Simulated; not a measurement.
# Ba2Ge2Cd2LaBi, PBE: a self-consistent calculation at fixed positions

Program: an electronic-structure code (development build), plane waves with its own PAW datasets. The cell is a stack of two films. It was generated, and needn't be a real material.

## Input

Lengths are in Å, energies in eV and positions fractional. Keys for the starting density, mixing and convergence are left out.

```yaml
crystal:
  lattice:
    - [4.681848, -0.046664, 0.027017]
    - [2.381335, -4.117384, -0.030394]
    - [0.081263, 0.152481, 14.189287]
  atoms:
    - { symbol: Ba, position: [0.950201, 0.781244, 0.252936] }
    - { symbol: Ba, position: [0.944582, 0.778912, 0.597453] }
    - { symbol: Ge, position: [0.634312, 0.439898, 0.085638] }
    - { symbol: Ge, position: [0.276242, 0.129765, 0.421065] }
    - { symbol: Cd, position: [0.615782, 0.452534, 0.425104] }
    - { symbol: Cd, position: [0.288608, 0.119443, 0.082361] }
    - { symbol: La, position: [0.23219, 0.093948, 0.779109] }
    - { symbol: Bi, position: [0.896347, 0.759958, 0.913358] }
kpoints:
  mp_grid: { grid: [5, 5, 2], shift: [0.5, 0.5, 0.0] }
magnetization:
  spin_polarized: false
scf:
  occupations: { method: fermi_dirac }
  lower_state_search: "off"
hamiltonian:
  pseudopotentials: { kind: paw }
  xc: pbe
basis:
  ecutwfc: 420
```

## Result

- Free energy: -55646.0799 eV per cell, -6955.7600 eV per atom (its zero depends on the PAW datasets)
- Energy extrapolated to zero smearing: -55645.9593 eV per cell
- Valence electrons: 114
- k-points at the start of the run: 26
- Spin: not polarised

Electrons near each atom are the smooth valence density's integral over a sphere (radii in Å: Ba 1.40, Ge 1.40, Cd 1.40, La 1.40, Bi 1.40). The spheres may overlap, only waves up to 11 Å⁻¹ are summed, and the values aren't ionic charges.

| Atom | Electrons |
|---|---|
| Ba 1 | 7.38 |
| Ba 2 | 7.39 |
| Ge 3 | 12.75 |
| Ge 4 | 12.84 |
| Cd 5 | 18.82 |
| Cd 6 | 18.79 |
| La 7 | 8.20 |
| Bi 8 | 12.84 |

Long-wave Fourier components of the smooth valence density, as its integral over the cell times exp(-iG·r), in electrons:

| h k l | d, Å | Re | Im |
|---|---|---|---|
| 0 0 1 | 14.186 | 5.72 | -18.4 |
| 0 0 2 | 7.093 | 26.1 | 6.28 |
| 0 0 3 | 4.729 | -6.42 | -39.6 |
| 1 1 0 | 4.099 | -8.19 | -12.9 |
| 0 1 0 | 4.093 | 1.29 | -10.5 |
| 1 0 0 | 4.029 | -6.25 | -3.79 |
| 0 1 -1 | 3.955 | 21.7 | -4.94 |
| 1 1 -1 | 3.938 | -2.17 | 7.64 |
| 1 1 1 | 3.937 | -21.9 | -4.31 |
| 0 1 1 | 3.910 | -4.91 | 9.55 |
| 1 0 1 | 3.897 | 4.58 | 11.4 |
| 1 0 -1 | 3.854 | 6.33 | -17.2 |
| 0 1 -2 | 3.579 | -2.31 | -5.02 |
| 1 1 -2 | 3.550 | 3.85 | -9.59 |

This state isn't known to be the ground state.
